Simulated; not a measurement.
# BaH2I2, BLYP: a self-consistent calculation at fixed positions

Program: an electronic-structure code (development build), plane waves with its own PAW datasets. The cell is a crystal's, with a point defect. It was generated, and needn't be a real material.

## Input

Lengths are in Å, energies in eV and positions fractional. Keys for the starting density, mixing and convergence are left out.

```yaml
crystal:
  lattice:
    - [4.788789, 0.011882, -0.022586]
    - [0.011882, 4.835569, -0.002478]
    - [-0.036803, -0.004038, 7.900991]
  atoms:
    - { symbol: Ba, position: [0.489112, 0.007399, 0.809717] }
    - { symbol: H, position: [0.012913, 0.998307, 0.00081] }
    - { symbol: H, position: [0.504015, 0.508183, 0.001328] }
    - { symbol: I, position: [0.988681, 0.506172, 0.680218] }
    - { symbol: I, position: [0.494736, 0.995572, 0.31582] }
kpoints:
  mp_grid: { grid: [4, 4, 3], shift: [0.5, 0.5, 0.5] }
magnetization:
  spin_polarized: false
scf:
  occupations: { method: gaussian, width: 0.0492 }
  lower_state_search: "off"
hamiltonian:
  pseudopotentials: { kind: paw }
  xc: blyp
basis:
  ecutwfc: 420
```

## Result

- Free energy: -21061.8744 eV per cell, -4212.3749 eV per atom (its zero depends on the PAW datasets)
- Energy extrapolated to zero smearing: -21061.8673 eV per cell
- Valence electrons: 46
- k-points at the start of the run: 24
- Spin: not polarised

Electrons near each atom are the smooth valence density's integral over a sphere (radii in Å: Ba 1.40, H 0.66, I 1.40). The spheres may overlap, only waves up to 11 Å⁻¹ are summed, and the values aren't ionic charges.

| Atom | Electrons |
|---|---|
| Ba 1 | 7.31 |
| H 2 | 0.52 |
| H 3 | 0.52 |
| I 4 | 15.08 |
| I 5 | 14.94 |

Long-wave Fourier components of the smooth valence density, as its integral over the cell times exp(-iG·r), in electrons:

| h k l | d, Å | Re | Im |
|---|---|---|---|
| 0 0 1 | 7.901 | -7.90 | 7.30 |
| 0 1 0 | 4.835 | 6.04 | 0.68 |
| 1 0 0 | 4.789 | -6.00 | 0.05 |
| 0 1 -1 | 4.126 | 2.10 | 17.6 |
| 0 1 1 | 4.123 | 2.31 | -18.4 |
| 1 0 -1 | 4.112 | -1.32 | -18.4 |
| 1 0 1 | 4.078 | -3.01 | 17.5 |
| 0 0 2 | 3.950 | -18.3 | 3.10 |
| 1 1 0 | 3.411 | -25.0 | -1.25 |
| 1 -1 0 | 3.394 | -24.8 | -1.81 |
| 1 1 -1 | 3.140 | 8.93 | 3.66 |
| 1 -1 -1 | 3.125 | 7.31 | 3.58 |
| 1 1 1 | 3.123 | 8.50 | -3.10 |
| 1 -1 1 | 3.112 | 10.0 | -2.94 |

This state isn't known to be the ground state.
